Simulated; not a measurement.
# PrO3Ba, r2SCAN: a self-consistent calculation at fixed positions

Program: an electronic-structure code (development build), plane waves with its own PAW datasets. The cell is a known structure type with other elements put in, at an estimated volume. It was generated, and needn't be a real material.

## Input

Lengths are in Å, energies in eV and positions fractional. Keys for the starting density, mixing and convergence are left out.

```yaml
crystal:
  lattice:
    - [4.56769992, 0.0, 0.0]
    - [0.0, 4.56769992, 0.0]
    - [0.0, 0.0, 4.56769992]
  atoms:
    - { symbol: Pr, position: [0.0, 0.0, 0.0], spin: 1.0 }
    - { symbol: O, position: [0.5, 0.0, 0.0] }
    - { symbol: O, position: [0.0, 0.5, 0.0] }
    - { symbol: O, position: [0.0, 0.0, 0.5] }
    - { symbol: Ba, position: [0.5, 0.5, 0.5] }
kpoints:
  mp_grid: { grid: [4, 4, 4], shift: [0.0, 0.0, 0.0] }
magnetization:
  spin_polarized: true
scf:
  occupations: { method: fermi_dirac, width: 0.0244 }
hamiltonian:
  pseudopotentials: { kind: paw }
  xc: r2scan
basis:
  ecutwfc: 500
```

## Result

- Free energy: -14627.1285 eV per cell, -2925.4257 eV per atom (its zero depends on the PAW datasets)
- Energy extrapolated to zero smearing: -14627.1285 eV per cell
- Valence electrons: 41
- k-points at the start of the run: 10
- Spin: collinear
- Total spin moment of the cell: about 1.0 μB

Electrons near each atom are the smooth valence density's integral over a sphere (radii in Å: Pr 1.40, O 0.95, Ba 1.40). The spheres may overlap, only waves up to 11 Å⁻¹ are summed, and the values aren't ionic charges. The spin moments are the program's own, from other spheres that don't overlap.

| Atom | Electrons | Spin moment, μB |
|---|---|---|
| Pr 1 | 10.53 | 1.16 |
| O 2 | 5.63 | -0.09 |
| O 3 | 5.63 | -0.09 |
| O 4 | 5.63 | -0.09 |
| Ba 5 | 7.26 | 0.00 |

Long-wave Fourier components of the smooth valence density, as the integral over the cell of the density times exp(-iG·r), in electrons:

| h k l | d, Å | Re | Im |
|---|---|---|---|
| 0 0 1 | 4.568 | 8.18 | 0.00 |
| 0 1 0 | 4.568 | 8.18 | 0.00 |
| 1 0 0 | 4.568 | 8.18 | 0.00 |
| 0 1 1 | 3.230 | 5.17 | 0.00 |
| 0 1 -1 | 3.230 | 5.17 | 0.00 |
| 1 0 1 | 3.230 | 5.17 | 0.00 |
| 1 0 -1 | 3.230 | 5.17 | 0.00 |
| 1 1 0 | 3.230 | 5.17 | 0.00 |
| 1 -1 0 | 3.230 | 5.17 | 0.00 |
| 1 1 1 | 2.637 | -10.5 | 0.00 |
| 1 1 -1 | 2.637 | -10.5 | 0.00 |
| 1 -1 1 | 2.637 | -10.5 | 0.00 |
| 1 -1 -1 | 2.637 | -10.5 | 0.00 |
| 0 0 2 | 2.284 | 15.8 | 0.00 |

This state isn't known to be the ground state. An open f shell has many self-consistent states, and a run often ends in a higher one.
